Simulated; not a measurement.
# Br4S4Hg6, r2SCAN: a self-consistent calculation at fixed positions

Program: an electronic-structure code (development build), plane waves with its own PAW datasets. The cell is a known structure type with other elements put in, at an estimated volume. It was generated, and needn't be a real material.

## Input

Lengths are in Å, energies in eV and positions fractional. Keys for the starting density, mixing and convergence are left out.

```yaml
crystal:
  lattice:
    - [-4.517373, 4.517373, 4.517373]
    - [4.517373, -4.517373, 4.517373]
    - [4.517373, 4.517373, -4.517373]
  atoms:
    - { symbol: Br, position: [0.044, 0.044, 0.044] }
    - { symbol: Br, position: [0.5, 0.0, 0.456] }
    - { symbol: Br, position: [0.456, 0.5, 0.0] }
    - { symbol: Br, position: [0.0, 0.456, 0.5] }
    - { symbol: S, position: [0.536, 0.536, 0.536] }
    - { symbol: S, position: [0.5, 0.0, 0.964] }
    - { symbol: S, position: [0.964, 0.5, 0.0] }
    - { symbol: S, position: [0.0, 0.964, 0.5] }
    - { symbol: Hg, position: [0.25, 0.548, 0.298] }
    - { symbol: Hg, position: [0.75, 0.952, 0.202] }
    - { symbol: Hg, position: [0.298, 0.25, 0.548] }
    - { symbol: Hg, position: [0.202, 0.75, 0.952] }
    - { symbol: Hg, position: [0.548, 0.298, 0.25] }
    - { symbol: Hg, position: [0.952, 0.202, 0.75] }
kpoints:
  mp_grid: { grid: [3, 3, 3], shift: [0.0, 0.0, 0.0] }
magnetization:
  spin_polarized: false
scf:
  occupations: { method: fermi_dirac, width: 0.012 }
  lower_state_search: "off"
hamiltonian:
  pseudopotentials: { kind: paw }
  xc: r2scan
basis:
  ecutwfc: 500
```

## Result

- Free energy: -97767.1222 eV per cell, -6983.3659 eV per atom (its zero depends on the PAW datasets)
- Energy extrapolated to zero smearing: -97767.1222 eV per cell
- Valence electrons: 172
- k-points at the start of the run: 4
- Spin: not polarised

Electrons near each atom are the smooth valence density's integral over a sphere (radii in Å: Br 1.40, S 1.32, Hg 1.40). The spheres may overlap, only waves up to 11 Å⁻¹ are summed, and the values aren't ionic charges.

| Atom | Electrons |
|---|---|
| Br 1 | 6.11 |
| Br 2 | 6.11 |
| Br 3 | 6.11 |
| Br 4 | 6.11 |
| S 5 | 5.33 |
| S 6 | 5.33 |
| S 7 | 5.33 |
| S 8 | 5.33 |
| Hg 9 | 18.58 |
| Hg 10 | 18.58 |
| Hg 11 | 18.58 |
| Hg 12 | 18.58 |
| Hg 13 | 18.58 |
| Hg 14 | 18.58 |

Long-wave Fourier components of the smooth valence density, as the integral over the cell of the density times exp(-iG·r), in electrons:

| h k l | d, Å | Re | Im |
|---|---|---|---|
| 0 0 1 | 6.388 | 0.00 | -24.2 |
| 0 1 0 | 6.388 | 0.00 | -24.2 |
| 0 1 -1 | 6.388 | 0.00 | 24.2 |
| 1 0 0 | 6.388 | 0.00 | -24.2 |
| 1 0 -1 | 6.388 | 0.00 | -24.2 |
| 1 -1 0 | 6.388 | 0.00 | 24.2 |
| 1 1 -1 | 4.517 | -24.0 | 0.00 |
| 1 -1 1 | 4.517 | -24.0 | 0.00 |
| 1 -1 -1 | 4.517 | -24.0 | 0.00 |
| 0 2 -1 | 3.688 | -15.3 | 32.5 |
| 1 1 0 | 3.688 | 15.3 | 32.5 |
| 1 1 -2 | 3.688 | -15.3 | -32.5 |
| 2 0 -1 | 3.688 | 15.3 | -32.5 |
| 0 1 1 | 3.688 | 15.3 | 32.5 |

This state isn't known to be the ground state.
